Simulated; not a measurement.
# La2As4W2, a composed functional: a self-consistent calculation at fixed positions

Program: an electronic-structure code (development build), plane waves with its own PAW datasets. The cell is a known structure type with other elements put in, then strained and with its atoms displaced. It was generated, and needn't be a real material.

## Input

Lengths are in Å, energies in eV and positions fractional. Keys for the starting density, mixing and convergence are left out.

```yaml
crystal:
  lattice:
    - [3.950495, -0.016654, -0.006706]
    - [-0.016654, 4.070969, 0.015465]
    - [-0.017007, 0.039221, 9.920729]
  atoms:
    - { symbol: La, position: [0.288096, 0.289345, 0.232485] }
    - { symbol: La, position: [0.683191, 0.741078, 0.776187] }
    - { symbol: As, position: [0.772632, 0.274134, 0.998225] }
    - { symbol: As, position: [0.273537, 0.756498, 0.011597] }
    - { symbol: As, position: [0.773171, 0.773024, 0.371024] }
    - { symbol: As, position: [0.205605, 0.267281, 0.654545] }
    - { symbol: W, position: [0.789235, 0.331591, 0.49618] }
    - { symbol: W, position: [0.290543, 0.754798, 0.504924] }
kpoints:
  mp_grid: { grid: [5, 5, 2], shift: [0.5, 0.5, 0.0] }
magnetization:
  spin_polarized: false
scf:
  occupations: { method: gaussian, width: 0.1235 }
  lower_state_search: "off"
hamiltonian:
  pseudopotentials: { kind: paw }
  xc: { exchange: r2scan, correlation: pbe }
basis:
  ecutwfc: 500
```

## Result

- Free energy: -52777.0551 eV per cell, -6597.1319 eV per atom (its zero depends on the PAW datasets)
- Energy extrapolated to zero smearing: -52777.0364 eV per cell
- Valence electrons: 110
- k-points at the start of the run: 26
- Spin: not polarised

Electrons near each atom are the smooth valence density's integral over a sphere (radii in Å: La 1.40, As 1.40, W 1.40). The spheres may overlap, only waves up to 11 Å⁻¹ are summed, and the values aren't ionic charges.

| Atom | Electrons |
|---|---|
| La 1 | 8.33 |
| La 2 | 8.35 |
| As 3 | 14.11 |
| As 4 | 14.13 |
| As 5 | 15.17 |
| As 6 | 14.77 |
| W 7 | 13.13 |
| W 8 | 12.97 |

Long-wave Fourier components of the smooth valence density, as its integral over the cell times exp(-iG·r), in electrons:

| h k l | d, Å | Re | Im |
|---|---|---|---|
| 0 0 1 | 9.921 | -12.8 | 0.58 |
| 0 0 2 | 4.960 | 27.9 | -0.10 |
| 0 1 0 | 4.071 | -7.30 | 1.52 |
| 1 0 0 | 3.950 | 0.96 | 0.03 |
| 0 1 1 | 3.776 | 9.75 | -3.32 |
| 0 1 -1 | 3.756 | -4.93 | -1.03 |
| 1 0 -1 | 3.674 | -10.0 | -1.80 |
| 1 0 1 | 3.666 | 3.26 | -0.89 |
| 0 0 3 | 3.307 | 19.5 | -6.07 |
| 0 1 2 | 3.159 | -22.9 | 6.67 |
| 0 1 -2 | 3.135 | 16.4 | 1.84 |
| 1 0 -2 | 3.095 | 25.4 | 4.59 |
| 1 0 2 | 3.085 | -22.5 | 2.54 |
| 1 -1 0 | 2.847 | -7.06 | 5.73 |

This state isn't known to be the ground state.
